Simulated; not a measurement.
# O12Sc6Li6, a composed functional: a self-consistent calculation at fixed positions

Program: an electronic-structure code (development build), plane waves with its own PAW datasets. The cell is a slab in vacuum. It was generated, and needn't be a real material.

## Input

Lengths are in Å, energies in eV and positions fractional. Keys for the starting density, mixing and convergence are left out.

```yaml
crystal:
  lattice:
    - [10.883842, 0.0, 0.0]
    - [-0.005541, -2.771239, 0.0]
    - [0.0, 0.0, 15.549103]
  atoms:
    - { symbol: O, position: [0.085146, 0.436977, 0.081388] }
    - { symbol: O, position: [0.08139, 0.923728, 0.228863] }
    - { symbol: O, position: [0.082071, 0.408251, 0.387747] }
    - { symbol: O, position: [0.585881, 0.916233, 0.125609] }
    - { symbol: O, position: [0.583198, 0.412086, 0.283459] }
    - { symbol: O, position: [0.587322, 0.939918, 0.430904] }
    - { symbol: O, position: [0.416612, 0.391606, 0.080455] }
    - { symbol: O, position: [0.416192, 0.898708, 0.230633] }
    - { symbol: O, position: [0.423048, 0.417251, 0.38528] }
    - { symbol: O, position: [0.921121, 0.916706, 0.127501] }
    - { symbol: O, position: [0.915541, 0.429392, 0.285193] }
    - { symbol: O, position: [0.925571, 0.915616, 0.437955] }
    - { symbol: Sc, position: [0.003003, 0.924843, 0.022662] }
    - { symbol: Sc, position: [0.001683, 0.412472, 0.180616] }
    - { symbol: Sc, position: [0.00249, 0.904531, 0.333188] }
    - { symbol: Sc, position: [0.497271, 0.90435, 0.028782] }
    - { symbol: Sc, position: [0.496457, 0.410883, 0.180402] }
    - { symbol: Sc, position: [0.502309, 0.904348, 0.332887] }
    - { symbol: Li, position: [0.251606, 0.904146, 0.126677] }
    - { symbol: Li, position: [0.253467, 0.434414, 0.284668] }
    - { symbol: Li, position: [0.253542, 0.944599, 0.43258] }
    - { symbol: Li, position: [0.745911, 0.426689, 0.079422] }
    - { symbol: Li, position: [0.753914, 0.916553, 0.231189] }
    - { symbol: Li, position: [0.750772, 0.414382, 0.386246] }
kpoints:
  mp_grid: { grid: [2, 6, 1], shift: [0.5, 0.0, 0.0] }
magnetization:
  spin_polarized: false
scf:
  occupations: { method: fermi_dirac }
  lower_state_search: "off"
hamiltonian:
  pseudopotentials: { kind: paw }
  xc: { exchange: r2scan, correlation: pbe }
basis:
  ecutwfc: 500
```

## Result

- Free energy: -20900.4419 eV per cell, -870.8517 eV per atom (its zero depends on the PAW datasets)
- Energy extrapolated to zero smearing: -20900.2963 eV per cell
- Valence electrons: 156
- k-points at the start of the run: 6
- Spin: not polarised

Electrons near each atom are the smooth valence density's integral over a sphere (radii in Å: O 0.95, Sc 1.40, Li 1.40). The spheres may overlap, only waves up to 11 Å⁻¹ are summed, and the values aren't ionic charges.

| Atom | Electrons |
|---|---|
| O 1 | 6.00 |
| O 2 | 6.08 |
| O 3 | 5.80 |
| O 4 | 6.01 |
| O 5 | 6.04 |
| O 6 | 5.54 |
| O 7 | 6.06 |
| O 8 | 6.05 |
| O 9 | 5.83 |
| O 10 | 6.02 |
| O 11 | 6.02 |
| O 12 | 5.48 |
| Sc 13 | 10.71 |
| Sc 14 | 12.90 |
| Sc 15 | 12.63 |
| Sc 16 | 11.18 |
| Sc 17 | 12.66 |
| Sc 18 | 12.91 |
| Li 19 | 2.56 |
| Li 20 | 2.59 |
| Li 21 | 2.43 |
| Li 22 | 2.57 |
| Li 23 | 2.58 |
| Li 24 | 2.53 |

Long-wave Fourier components of the smooth valence density, as the integral over the cell of the density times exp(-iG·r), in electrons:

| h k l | d, Å | Re | Im |
|---|---|---|---|
| 0 0 1 | 15.549 | 16.3 | -104 |
| 1 0 0 | 10.884 | 0.13 | -0.38 |
| 1 0 1 | 8.916 | -0.80 | -2.24 |
| 1 0 -1 | 8.916 | 0.35 | -3.32 |
| 0 0 2 | 7.775 | -11.9 | -3.42 |
| 1 0 2 | 6.326 | -0.78 | 0.47 |
| 1 0 -2 | 6.326 | 2.04 | -0.05 |
| 2 0 0 | 5.442 | 74.2 | -1.01 |
| 0 0 3 | 5.183 | 13.0 | -26.8 |
| 2 0 1 | 5.136 | 13.8 | -48.0 |
| 2 0 -1 | 5.136 | 14.9 | 48.6 |
| 1 0 3 | 4.679 | -1.67 | -0.98 |
| 1 0 -3 | 4.679 | 0.01 | -2.75 |
| 2 0 2 | 4.458 | -4.44 | -3.83 |

This state isn't known to be the ground state.
